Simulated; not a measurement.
# Al6SeK2, r2SCAN: a self-consistent calculation at fixed positions

Program: an electronic-structure code (development build), plane waves with its own PAW datasets. The cell is a known structure type with other elements put in, at an estimated volume. It was generated, and needn't be a real material.

## Input

Lengths are in Å, energies in eV and positions fractional. Keys for the starting density, mixing and convergence are left out.

```yaml
crystal:
  lattice:
    - [0.0, 4.558016, 4.558016]
    - [4.558016, 0.0, 4.558016]
    - [4.558016, 4.558016, 0.0]
  atoms:
    - { symbol: Al, position: [0.7518, 0.2482, 0.2482] }
    - { symbol: Al, position: [0.2482, 0.7518, 0.2482] }
    - { symbol: Al, position: [0.2482, 0.7518, 0.7518] }
    - { symbol: Al, position: [0.7518, 0.2482, 0.7518] }
    - { symbol: Al, position: [0.2482, 0.2482, 0.7518] }
    - { symbol: Al, position: [0.7518, 0.7518, 0.2482] }
    - { symbol: Se, position: [0.0, 0.0, 0.0] }
    - { symbol: K, position: [0.25, 0.25, 0.25] }
    - { symbol: K, position: [0.75, 0.75, 0.75] }
kpoints:
  mp_grid: { grid: [4, 4, 4], shift: [0.0, 0.0, 0.0] }
magnetization:
  spin_polarized: false
scf:
  occupations: { method: fermi_dirac, width: 0.0122 }
  lower_state_search: "off"
hamiltonian:
  pseudopotentials: { kind: paw }
  xc: r2scan
basis:
  ecutwfc: 500
```

## Result

- Free energy: -11797.4227 eV per cell, -1310.8247 eV per atom (its zero depends on the PAW datasets)
- Energy extrapolated to zero smearing: -11797.4209 eV per cell
- Valence electrons: 52
- k-points at the start of the run: 8
- Spin: not polarised

Electrons near each atom are the smooth valence density's integral over a sphere (radii in Å: Al 1.40, Se 1.40, K 1.40). The spheres may overlap, only waves up to 11 Å⁻¹ are summed, and the values aren't ionic charges.

| Atom | Electrons |
|---|---|
| Al 1 | 2.05 |
| Al 2 | 2.05 |
| Al 3 | 2.05 |
| Al 4 | 2.05 |
| Al 5 | 2.05 |
| Al 6 | 2.05 |
| Se 7 | 15.93 |
| K 8 | 8.02 |
| K 9 | 8.02 |

Long-wave Fourier components of the smooth valence density, as its integral over the cell times exp(-iG·r), in electrons:

| h k l | d, Å | Re | Im |
|---|---|---|---|
| 0 0 1 | 5.263 | 14.0 | 0.00 |
| 0 1 0 | 5.263 | 14.0 | 0.00 |
| 1 0 0 | 5.263 | 14.0 | 0.00 |
| 1 1 1 | 5.263 | 14.0 | 0.00 |
| 0 1 1 | 4.558 | 2.64 | 0.00 |
| 1 0 1 | 4.558 | 2.64 | 0.00 |
| 1 1 0 | 4.558 | 2.64 | 0.00 |
| 1 2 1 | 3.223 | 20.7 | 0.00 |
| 2 1 1 | 3.223 | 20.7 | 0.00 |
| 0 1 -1 | 3.223 | 20.7 | 0.00 |
| 1 0 -1 | 3.223 | 20.7 | 0.00 |
| 1 1 2 | 3.223 | 20.7 | 0.00 |
| 1 -1 0 | 3.223 | 20.7 | 0.00 |
| 0 1 2 | 2.749 | 10.3 | 0.00 |

This state isn't known to be the ground state.
